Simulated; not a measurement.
# O4Bi2K2, HSE06: a self-consistent calculation at fixed positions

Program: an electronic-structure code (development build), plane waves with its own PAW datasets. The cell is strained, with displaced atoms. It was generated, and needn't be a real material.

## Input

Lengths are in Å, energies in eV and positions fractional. Keys for the starting density, mixing and convergence are left out.

```yaml
crystal:
  lattice:
    - [3.745036, 3.838123, 0.096699]
    - [3.826323, -3.918668, -0.102321]
    - [3.309202, -0.158589, -4.937928]
  atoms:
    - { symbol: O, position: [0.523962, 0.906909, 0.725458] }
    - { symbol: O, position: [0.074617, 0.475853, 0.790644] }
    - { symbol: O, position: [0.456987, 0.036833, 0.303723] }
    - { symbol: O, position: [0.916638, 0.561494, 0.238536] }
    - { symbol: Bi, position: [0.160379, 0.819692, 0.761982] }
    - { symbol: Bi, position: [0.839027, 0.176018, 0.231319] }
    - { symbol: K, position: [0.595517, 0.407327, 0.75451] }
    - { symbol: K, position: [0.391321, 0.614166, 0.244153] }
kpoints:
  mp_grid: { grid: [2, 2, 2], shift: [0, 0, 0] }
magnetization:
  spin_polarized: false
scf:
  occupations: { method: fermi_dirac, width: 0.0259 }
hamiltonian:
  pseudopotentials: { kind: paw }
  xc: hse06
basis:
  ecutwfc: 420
```

## Result

The hybrid ran on the mesh above. Its free energy and density were then corrected to a 4×4×4 mesh, by adding the change that a PBE run showed between the two meshes.

- Free energy: -30144.4583 eV per cell, -3768.0573 eV per atom (its zero depends on the PAW datasets)
- Valence electrons: 72
- k-points at the start of the run: 8
- Spin: not polarised

Electrons near each atom are the smooth valence density's integral over a sphere (radii in Å: O 0.95, Bi 1.40, K 1.40). The spheres may overlap, only waves up to 11 Å⁻¹ are summed, and the values aren't ionic charges.

| Atom | Electrons |
|---|---|
| O 1 | 5.77 |
| O 2 | 5.85 |
| O 3 | 5.73 |
| O 4 | 5.65 |
| Bi 5 | 13.46 |
| Bi 6 | 12.91 |
| K 7 | 7.91 |
| K 8 | 7.94 |

Long-wave Fourier components of the smooth valence density, as the integral over the cell of the density times exp(-iG·r), in electrons:

| h k l | d, Å | Re | Im |
|---|---|---|---|
| 0 0 1 | 4.931 | 1.70 | 0.15 |
| 1 0 0 | 4.907 | -0.12 | -0.82 |
| 0 1 0 | 4.856 | -1.63 | 3.98 |
| 0 1 1 | 4.718 | -16.4 | -1.82 |
| 1 0 1 | 4.501 | 17.8 | -0.39 |
| 1 -1 0 | 3.874 | -22.6 | 0.39 |
| 1 1 1 | 3.768 | 0.51 | 1.39 |
| 1 1 0 | 3.143 | 8.52 | -1.44 |
| 1 -1 -1 | 3.124 | -12.3 | 0.45 |
| 1 -1 1 | 2.974 | 11.6 | 1.54 |
| 1 0 -1 | 2.937 | -5.47 | 0.64 |
| 1 1 2 | 2.864 | -10.6 | -2.32 |
| 0 1 -1 | 2.861 | 5.66 | 0.78 |
| 0 1 2 | 2.776 | 1.81 | -3.50 |

This state isn't known to be the ground state.
